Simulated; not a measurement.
# Co6W2, PBE: a self-consistent calculation at fixed positions

Program: an electronic-structure code (development build), plane waves with its own PAW datasets. The cell is strained, with displaced atoms. It was generated, and needn't be a real material.

## Input

Lengths are in Å, energies in eV and positions fractional. Keys for the starting density, mixing and convergence are left out.

```yaml
crystal:
  lattice:
    - [2.499575, 4.326762, -0.029152]
    - [-2.464976, 4.306787, -0.029733]
    - [0.000467, -0.027357, 4.052357]
  atoms:
    - { symbol: Co, position: [0.853839, 0.813273, 0.249999] }
    - { symbol: Co, position: [0.151139, 0.692278, 0.736324] }
    - { symbol: Co, position: [0.328518, 0.840676, 0.25121] }
    - { symbol: Co, position: [0.170798, 0.168039, 0.740832] }
    - { symbol: Co, position: [0.83639, 0.331853, 0.236091] }
    - { symbol: Co, position: [0.659222, 0.176179, 0.754932] }
    - { symbol: W, position: [0.331258, 0.334615, 0.254355] }
    - { symbol: W, position: [0.660888, 0.676457, 0.74431] }
kpoints:
  mp_grid: { grid: [4, 4, 5], shift: [0.5, 0.5, 0.5] }
magnetization:
  spin_polarized: false
scf:
  occupations: { method: fermi_dirac }
  lower_state_search: "off"
hamiltonian:
  pseudopotentials: { kind: paw }
  xc: pbe
basis:
  ecutwfc: 420
```

## Result

- Free energy: -51526.6998 eV per cell, -6440.8375 eV per atom (its zero depends on the PAW datasets)
- Energy extrapolated to zero smearing: -51526.5693 eV per cell
- Valence electrons: 130
- k-points at the start of the run: 40
- Spin: not polarised

Electrons near each atom are the smooth valence density's integral over a sphere (radii in Å: Co 1.39, W 1.40). The spheres may overlap, only waves up to 11 Å⁻¹ are summed, and the values aren't ionic charges.

| Atom | Electrons |
|---|---|
| Co 1 | 17.60 |
| Co 2 | 17.55 |
| Co 3 | 17.60 |
| Co 4 | 17.61 |
| Co 5 | 17.54 |
| Co 6 | 17.57 |
| W 7 | 13.05 |
| W 8 | 13.04 |

Long-wave Fourier components of the smooth valence density, as its integral over the cell times exp(-iG·r), in electrons:

| h k l | d, Å | Re | Im |
|---|---|---|---|
| 1 0 0 | 4.319 | 6.79 | -1.42 |
| 1 1 0 | 4.316 | 4.48 | -0.39 |
| 0 1 0 | 4.289 | 5.29 | 1.26 |
| 0 0 1 | 4.052 | -1.08 | -0.03 |
| 1 1 -1 | 2.974 | 9.87 | -1.36 |
| 1 0 -1 | 2.965 | -8.18 | 4.81 |
| 0 1 -1 | 2.956 | -9.21 | -4.16 |
| 1 0 1 | 2.945 | 7.53 | 0.85 |
| 0 1 1 | 2.935 | 8.89 | 0.50 |
| 1 1 1 | 2.934 | -8.49 | -0.19 |
| 2 1 0 | 2.498 | -11.0 | 1.88 |
| 1 -1 0 | 2.482 | -11.1 | -7.02 |
| 1 2 0 | 2.481 | -10.9 | -0.43 |
| 2 0 0 | 2.159 | -30.4 | -0.31 |

This state isn't known to be the ground state.
